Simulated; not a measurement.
# Nb3BTm, a composed functional: a self-consistent calculation at fixed positions

Program: an electronic-structure code (development build), plane waves with its own PAW datasets. The cell is a known structure type with other elements put in, at an estimated volume. It was generated, and needn't be a real material.

## Input

Lengths are in Å, energies in eV and positions fractional. Keys for the starting density, mixing and convergence are left out.

```yaml
crystal:
  lattice:
    - [4.30455, 0.0, 0.0]
    - [0.0, 4.30455, 0.0]
    - [0.0, 0.0, 4.30455]
  atoms:
    - { symbol: Nb, position: [0.0, 0.5, 0.5] }
    - { symbol: Nb, position: [0.5, 0.0, 0.5] }
    - { symbol: Nb, position: [0.5, 0.5, 0.0] }
    - { symbol: B, position: [0.5, 0.5, 0.5] }
    - { symbol: Tm, position: [0.0, 0.0, 0.0] }
kpoints:
  mp_grid: { grid: [4, 4, 4], shift: [0.5, 0.5, 0.5] }
magnetization:
  spin_polarized: false
scf:
  occupations: { method: fermi_dirac }
  lower_state_search: standard
hamiltonian:
  pseudopotentials: { kind: paw }
  xc: { exchange: r2scan, correlation: pbe }
basis:
  ecutwfc: 500
```

## Result

- Free energy: -26763.7266 eV per cell, -5352.7453 eV per atom (its zero depends on the PAW datasets)
- Energy extrapolated to zero smearing: -26763.5344 eV per cell
- Valence electrons: 65
- k-points at the start of the run: 4
- Spin: not polarised

Electrons near each atom are the smooth valence density's integral over a sphere (radii in Å: Nb 1.40, B 1.15, Tm 1.40). The spheres may overlap, only waves up to 11 Å⁻¹ are summed, and the values aren't ionic charges.

| Atom | Electrons |
|---|---|
| Nb 1 | 11.63 |
| Nb 2 | 11.63 |
| Nb 3 | 11.63 |
| B 4 | 3.62 |
| Tm 5 | 21.18 |

Long-wave Fourier components of the smooth valence density, as its integral over the cell times exp(-iG·r), in electrons:

| h k l | d, Å | Re | Im |
|---|---|---|---|
| 0 0 1 | 4.305 | 7.21 | 0.00 |
| 0 1 0 | 4.305 | 7.21 | 0.00 |
| 1 0 0 | 4.305 | 7.21 | 0.00 |
| 0 1 1 | 3.044 | 10.6 | 0.00 |
| 0 1 -1 | 3.044 | 10.6 | 0.00 |
| 1 0 1 | 3.044 | 10.6 | 0.00 |
| 1 0 -1 | 3.044 | 10.6 | 0.00 |
| 1 1 0 | 3.044 | 10.6 | 0.00 |
| 1 -1 0 | 3.044 | 10.6 | 0.00 |
| 1 1 1 | 2.485 | 28.7 | 0.00 |
| 1 1 -1 | 2.485 | 28.7 | 0.00 |
| 1 -1 1 | 2.485 | 28.7 | 0.00 |
| 1 -1 -1 | 2.485 | 28.7 | 0.00 |
| 0 0 2 | 2.152 | 25.7 | 0.00 |

This state isn't known to be the ground state.
